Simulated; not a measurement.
# Nb2Sb2S2, r2SCAN: a self-consistent calculation at fixed positions

Program: an electronic-structure code (development build), plane waves with its own PAW datasets. The cell is a known structure type with other elements put in, at an estimated volume. It was generated, and needn't be a real material.

## Input

Lengths are in Å, energies in eV and positions fractional. Keys for the starting density, mixing and convergence are left out.

```yaml
crystal:
  lattice:
    - [0.0, 0.0, 5.026635]
    - [3.657475, 0.0, 0.0]
    - [1.828738, 6.319198, -2.513317]
  atoms:
    - { symbol: Nb, position: [0.6232, 0.8768, 0.2464] }
    - { symbol: Nb, position: [0.3768, 0.1232, 0.7536] }
    - { symbol: Sb, position: [0.235, 0.5, 0.0] }
    - { symbol: Sb, position: [0.765, 0.5, 0.0] }
    - { symbol: S, position: [0.212, 0.788, 0.424] }
    - { symbol: S, position: [0.788, 0.212, 0.576] }
kpoints:
  mp_grid: { grid: [4, 5, 3], shift: [0.0, 0.0, 0.0] }
magnetization:
  spin_polarized: false
scf:
  occupations: { method: gaussian, width: 0.0134 }
  lower_state_search: "off"
hamiltonian:
  pseudopotentials: { kind: paw }
  xc: r2scan
basis:
  ecutwfc: 500
```

## Result

- Free energy: -23938.3609 eV per cell, -3989.7268 eV per atom (its zero depends on the PAW datasets)
- Energy extrapolated to zero smearing: -23938.3609 eV per cell
- Valence electrons: 68
- k-points at the start of the run: 31
- Spin: not polarised

Electrons near each atom are the smooth valence density's integral over a sphere (radii in Å: Nb 1.40, Sb 1.40, S 1.32). The spheres may overlap, only waves up to 11 Å⁻¹ are summed, and the values aren't ionic charges.

| Atom | Electrons |
|---|---|
| Nb 1 | 11.30 |
| Nb 2 | 11.30 |
| Sb 3 | 13.72 |
| Sb 4 | 13.72 |
| S 5 | 5.30 |
| S 6 | 5.30 |

Long-wave Fourier components of the smooth valence density, as its integral over the cell times exp(-iG·r), in electrons:

| h k l | d, Å | Re | Im |
|---|---|---|---|
| 0 0 1 | 6.319 | 17.6 | 0.00 |
| 1 0 0 | 4.671 | -9.64 | 0.00 |
| 1 0 -1 | 4.671 | -9.64 | 0.00 |
| 0 1 0 | 3.513 | -7.18 | 0.00 |
| 0 1 1 | 3.513 | -7.18 | 0.00 |
| 1 0 1 | 3.229 | 7.58 | 0.00 |
| 1 0 -2 | 3.229 | 7.59 | 0.00 |
| 0 0 2 | 3.160 | 7.68 | 0.00 |
| 1 1 0 | 2.957 | -9.83 | 0.00 |
| 1 -1 -1 | 2.957 | -9.83 | 0.00 |
| 0 1 2 | 2.762 | -27.6 | 0.00 |
| 0 1 -1 | 2.762 | -27.6 | 0.00 |
| 1 1 1 | 2.679 | -5.59 | 0.00 |
| 1 1 -1 | 2.679 | -5.59 | 0.00 |

This state isn't known to be the ground state.
